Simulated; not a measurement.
# F6CaPb, r2SCAN with spin-orbit coupling: a self-consistent calculation at fixed positions

Program: an electronic-structure code (development build), plane waves with its own PAW datasets. The cell matches entry 1537423 of the Crystallography Open Database, at 1.031 times its volume per atom.

## Input

Lengths are in Å, energies in eV and positions fractional. Keys for the starting density, mixing and convergence are left out.

```yaml
crystal:
  lattice:
    - [0.0, 4.281312, 4.281312]
    - [4.281312, 0.0, 4.281312]
    - [4.281312, 4.281312, 0.0]
  atoms:
    - { symbol: F, position: [0.75, 0.25, 0.25] }
    - { symbol: F, position: [0.25, 0.75, 0.25] }
    - { symbol: F, position: [0.25, 0.75, 0.75] }
    - { symbol: F, position: [0.75, 0.25, 0.75] }
    - { symbol: F, position: [0.25, 0.25, 0.75] }
    - { symbol: F, position: [0.75, 0.75, 0.25] }
    - { symbol: Ca, position: [0.5, 0.5, 0.5] }
    - { symbol: Pb, position: [0.0, 0.0, 0.0] }
kpoints:
  mp_grid: { grid: [4, 4, 4], shift: [0.0, 0.0, 0.0] }
magnetization:
  noncollinear: true
  spin_orbit: true
scf:
  occupations: { method: fermi_dirac }
hamiltonian:
  pseudopotentials: { kind: paw_fr }
  xc: r2scan
basis:
  ecutwfc: 500
```

## Result

- Free energy: -18571.8747 eV per cell, -2321.4843 eV per atom (its zero depends on the PAW datasets)
- Energy extrapolated to zero smearing: -18571.8747 eV per cell
- Valence electrons: 66
- k-points at the start of the run: 8
- Spin: spinor wavefunctions, with every site's spin moment under 0.01 μB

Electrons near each atom are the smooth valence density's integral over a sphere (radii in Å: F 0.96, Ca 1.40, Pb 1.40). The spheres may overlap, only waves up to 11 Å⁻¹ are summed, and the values aren't ionic charges.

| Atom | Electrons |
|---|---|
| F 1 | 6.72 |
| F 2 | 6.72 |
| F 3 | 6.72 |
| F 4 | 6.72 |
| F 5 | 6.72 |
| F 6 | 6.72 |
| Ca 7 | 8.83 |
| Pb 8 | 11.89 |

Long-wave Fourier components of the smooth valence density, as its integral over the cell times exp(-iG·r), in electrons:

| h k l | d, Å | Re | Im |
|---|---|---|---|
| 0 0 1 | 4.944 | 2.77 | 0.00 |
| 0 1 0 | 4.944 | 2.77 | 0.00 |
| 1 0 0 | 4.944 | 2.77 | 0.00 |
| 1 1 1 | 4.944 | 2.77 | 0.00 |
| 0 1 1 | 4.281 | 29.2 | 0.00 |
| 1 0 1 | 4.281 | 29.2 | 0.00 |
| 1 1 0 | 4.281 | 29.2 | 0.00 |
| 0 1 -1 | 3.027 | 1.99 | 0.00 |
| 1 0 -1 | 3.027 | 1.99 | 0.00 |
| 1 1 2 | 3.027 | 1.99 | 0.00 |
| 1 2 1 | 3.027 | 1.99 | 0.00 |
| 1 -1 0 | 3.027 | 1.99 | 0.00 |
| 2 1 1 | 3.027 | 1.99 | 0.00 |
| 0 1 2 | 2.582 | 1.38 | 0.00 |

This state isn't known to be the ground state.
